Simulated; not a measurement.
# Ni2S2Hf2, HSE06: a self-consistent calculation at fixed positions

Program: an electronic-structure code (development build), plane waves with its own PAW datasets. The cell is a known structure type with other elements put in, then strained and with its atoms displaced. It was generated, and needn't be a real material.

## Input

Lengths are in Å, energies in eV and positions fractional. Keys for the starting density, mixing and convergence are left out.

```yaml
crystal:
  lattice:
    - [3.458559, 0.004195, 0.007419]
    - [0.004195, 3.436522, 0.021894]
    - [0.016862, 0.049758, 7.802702]
  atoms:
    - { symbol: Ni, position: [0.015453, 0.973275, 0.995961], spin: 2.0 }
    - { symbol: Ni, position: [0.497721, 0.507553, 0.012329], spin: 2.0 }
    - { symbol: S, position: [0.012906, 0.526398, 0.628699] }
    - { symbol: S, position: [0.526603, 0.985105, 0.384814] }
    - { symbol: Hf, position: [0.935014, 0.514344, 0.260384] }
    - { symbol: Hf, position: [0.555817, 0.983566, 0.781252] }
kpoints:
  mp_grid: { grid: [3, 3, 1], shift: [0, 0, 0] }
magnetization:
  spin_polarized: true
scf:
  occupations: { method: fermi_dirac }
hamiltonian:
  pseudopotentials: { kind: paw }
  xc: hse06
basis:
  ecutwfc: 420
```

## Result

The hybrid ran on the mesh above. Its free energy and density were then corrected to a 5×5×3 mesh, by adding the change that a PBE run showed between the two meshes.

- Free energy: -44928.0983 eV per cell, -7488.0164 eV per atom (its zero depends on the PAW datasets)
- Valence electrons: 100
- k-points at the start of the run: 5
- Spin: collinear, with every site's spin moment under 0.01 μB

Electrons near each atom are the smooth valence density's integral over a sphere (radii in Å: Ni 1.38, S 1.32, Hf 1.40). The spheres may overlap, only waves up to 11 Å⁻¹ are summed, and the values aren't ionic charges.

| Atom | Electrons |
|---|---|
| Ni 1 | 18.21 |
| Ni 2 | 18.17 |
| S 3 | 5.46 |
| S 4 | 5.57 |
| Hf 5 | 24.14 |
| Hf 6 | 24.19 |

Long-wave Fourier components of the smooth valence density, as its integral over the cell times exp(-iG·r), in electrons:

| h k l | d, Å | Re | Im |
|---|---|---|---|
| 0 0 1 | 7.802 | 29.9 | -0.97 |
| 0 0 2 | 3.901 | -7.80 | 8.67 |
| 1 0 0 | 3.458 | -0.44 | 12.8 |
| 0 1 0 | 3.436 | -0.16 | 7.64 |
| 1 0 1 | 3.167 | -2.64 | -28.5 |
| 0 1 1 | 3.160 | 3.94 | 35.5 |
| 1 0 -1 | 3.157 | -5.84 | 26.4 |
| 0 1 -1 | 3.130 | 4.68 | -29.9 |
| 0 0 3 | 2.601 | 22.1 | 0.09 |
| 0 1 2 | 2.595 | 0.70 | 10.3 |
| 1 0 2 | 2.594 | -4.27 | -17.6 |
| 1 0 -2 | 2.582 | 2.41 | -7.42 |
| 0 1 -2 | 2.562 | 2.03 | -10.5 |
| 1 1 0 | 2.441 | -7.63 | -0.01 |

This state isn't known to be the ground state.
